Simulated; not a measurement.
# As2Na6, r2SCAN: a self-consistent calculation at fixed positions

Program: an electronic-structure code (development build), plane waves with its own PAW datasets. The cell is disordered. It was generated, and needn't be a real material.

## Input

Lengths are in Å, energies in eV and positions fractional. Keys for the starting density, mixing and convergence are left out.

```yaml
crystal:
  lattice:
    - [5.868293, -0.608577, -0.6955]
    - [0.138341, 5.78811, 0.745394]
    - [-0.632985, 0.292504, 5.682363]
  atoms:
    - { symbol: As, position: [0.281302, 0.645911, 0.193859] }
    - { symbol: As, position: [0.928949, 0.845681, 0.901477] }
    - { symbol: Na, position: [0.735465, 0.54257, 0.234009] }
    - { symbol: Na, position: [0.441378, 0.707023, 0.732207] }
    - { symbol: Na, position: [0.541303, 0.231331, 0.630706] }
    - { symbol: Na, position: [0.01178, 0.313825, 0.956042] }
    - { symbol: Na, position: [0.0239, 0.128584, 0.494889] }
    - { symbol: Na, position: [0.557426, 0.048245, 0.163408] }
kpoints:
  mp_grid: { grid: [3, 3, 3], shift: [0.0, 0.0, 0.0] }
magnetization:
  spin_polarized: false
scf:
  occupations: { method: fermi_dirac }
  lower_state_search: "off"
hamiltonian:
  pseudopotentials: { kind: paw }
  xc: r2scan
basis:
  ecutwfc: 500
```

## Result

- Free energy: -18661.5044 eV per cell, -2332.6880 eV per atom (its zero depends on the PAW datasets)
- Energy extrapolated to zero smearing: -18661.4806 eV per cell
- Valence electrons: 84
- k-points at the start of the run: 14
- Spin: not polarised

Electrons near each atom are the smooth valence density's integral over a sphere (radii in Å: As 1.40, Na 1.40). The spheres may overlap, only waves up to 11 Å⁻¹ are summed, and the values aren't ionic charges.

| Atom | Electrons |
|---|---|
| As 1 | 14.02 |
| As 2 | 14.02 |
| Na 3 | 8.39 |
| Na 4 | 8.30 |
| Na 5 | 8.33 |
| Na 6 | 8.38 |
| Na 7 | 8.33 |
| Na 8 | 8.36 |

Long-wave Fourier components of the smooth valence density, as the integral over the cell of the density times exp(-iG·r), in electrons:

| h k l | d, Å | Re | Im |
|---|---|---|---|
| 1 0 0 | 5.772 | 1.90 | 0.93 |
| 0 1 0 | 5.739 | 0.52 | 8.00 |
| 0 0 1 | 5.500 | 13.7 | -3.88 |
| 1 0 -1 | 4.504 | 13.5 | -3.20 |
| 0 1 1 | 4.328 | 0.94 | 23.5 |
| 1 -1 0 | 4.187 | -2.20 | 8.78 |
| 1 1 0 | 3.962 | 11.7 | 3.10 |
| 1 -1 -1 | 3.884 | -5.18 | -9.54 |
| 0 1 -1 | 3.690 | -5.25 | 3.56 |
| 1 0 1 | 3.607 | 6.35 | 6.37 |
| 1 1 -1 | 3.279 | -3.64 | 5.65 |
| 1 1 1 | 3.154 | -9.10 | 8.87 |
| 1 -1 1 | 2.963 | -3.18 | 15.1 |
| 2 0 0 | 2.886 | 18.8 | 4.21 |

This state isn't known to be the ground state.
